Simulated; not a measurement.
# Ga4Y2, RPBE: a self-consistent calculation at fixed positions

Program: an electronic-structure code (development build), plane waves with its own PAW datasets. The cell is strained, with displaced atoms. It was generated, and needn't be a real material.

## Input

Lengths are in Å, energies in eV and positions fractional. Keys for the starting density, mixing and convergence are left out.

```yaml
crystal:
  lattice:
    - [2.270339, 3.558073, 0.103071]
    - [-2.166698, 3.498236, 0.024874]
    - [0.152717, 0.144265, 8.467989]
  atoms:
    - { symbol: Ga, position: [0.356707, 0.282281, 0.255795] }
    - { symbol: Ga, position: [0.33445, 0.391769, 0.74629] }
    - { symbol: Ga, position: [0.681025, 0.586715, 0.240532] }
    - { symbol: Ga, position: [0.651107, 0.691725, 0.748549] }
    - { symbol: "Y", position: [0.994127, 0.042228, 0.01104] }
    - { symbol: "Y", position: [0.010145, 0.009034, 0.484263] }
kpoints:
  mp_grid: { grid: [5, 5, 2], shift: [0.5, 0.5, 0.0] }
magnetization:
  spin_polarized: false
scf:
  occupations: { method: gaussian, width: 0.1197 }
  lower_state_search: "off"
hamiltonian:
  pseudopotentials: { kind: paw }
  xc: rpbe
basis:
  ecutwfc: 420
```

## Result

- Free energy: -22867.9110 eV per cell, -3811.3185 eV per atom (its zero depends on the PAW datasets)
- Energy extrapolated to zero smearing: -22867.8998 eV per cell
- Valence electrons: 74
- k-points at the start of the run: 26
- Spin: not polarised

Electrons near each atom are the smooth valence density's integral over a sphere (radii in Å: Ga 1.40, Y 1.40). The spheres may overlap, only waves up to 11 Å⁻¹ are summed, and the values aren't ionic charges.

| Atom | Electrons |
|---|---|
| Ga 1 | 12.37 |
| Ga 2 | 12.29 |
| Ga 3 | 12.36 |
| Ga 4 | 12.29 |
| Y 5 | 8.79 |
| Y 6 | 8.78 |

Long-wave Fourier components of the smooth valence density, as its integral over the cell times exp(-iG·r), in electrons:

| h k l | d, Å | Re | Im |
|---|---|---|---|
| 0 0 1 | 8.460 | -0.09 | -1.61 |
| 0 0 2 | 4.230 | -28.2 | -0.76 |
| 1 0 0 | 3.800 | -8.67 | 0.59 |
| 0 1 0 | 3.708 | -9.58 | -3.67 |
| 1 0 1 | 3.531 | 1.86 | 0.06 |
| 1 1 0 | 3.526 | -2.31 | -2.89 |
| 0 1 -1 | 3.410 | 7.25 | 1.26 |
| 1 0 -1 | 3.405 | -1.49 | 3.03 |
| 0 1 1 | 3.382 | -8.05 | -2.28 |
| 1 1 1 | 3.295 | -3.68 | -2.04 |
| 1 1 -1 | 3.215 | 3.94 | -1.16 |
| 1 0 2 | 2.898 | 30.2 | -0.12 |
| 0 0 3 | 2.820 | 0.36 | -2.63 |
| 0 1 -2 | 2.804 | 27.4 | -1.56 |

This state isn't known to be the ground state.
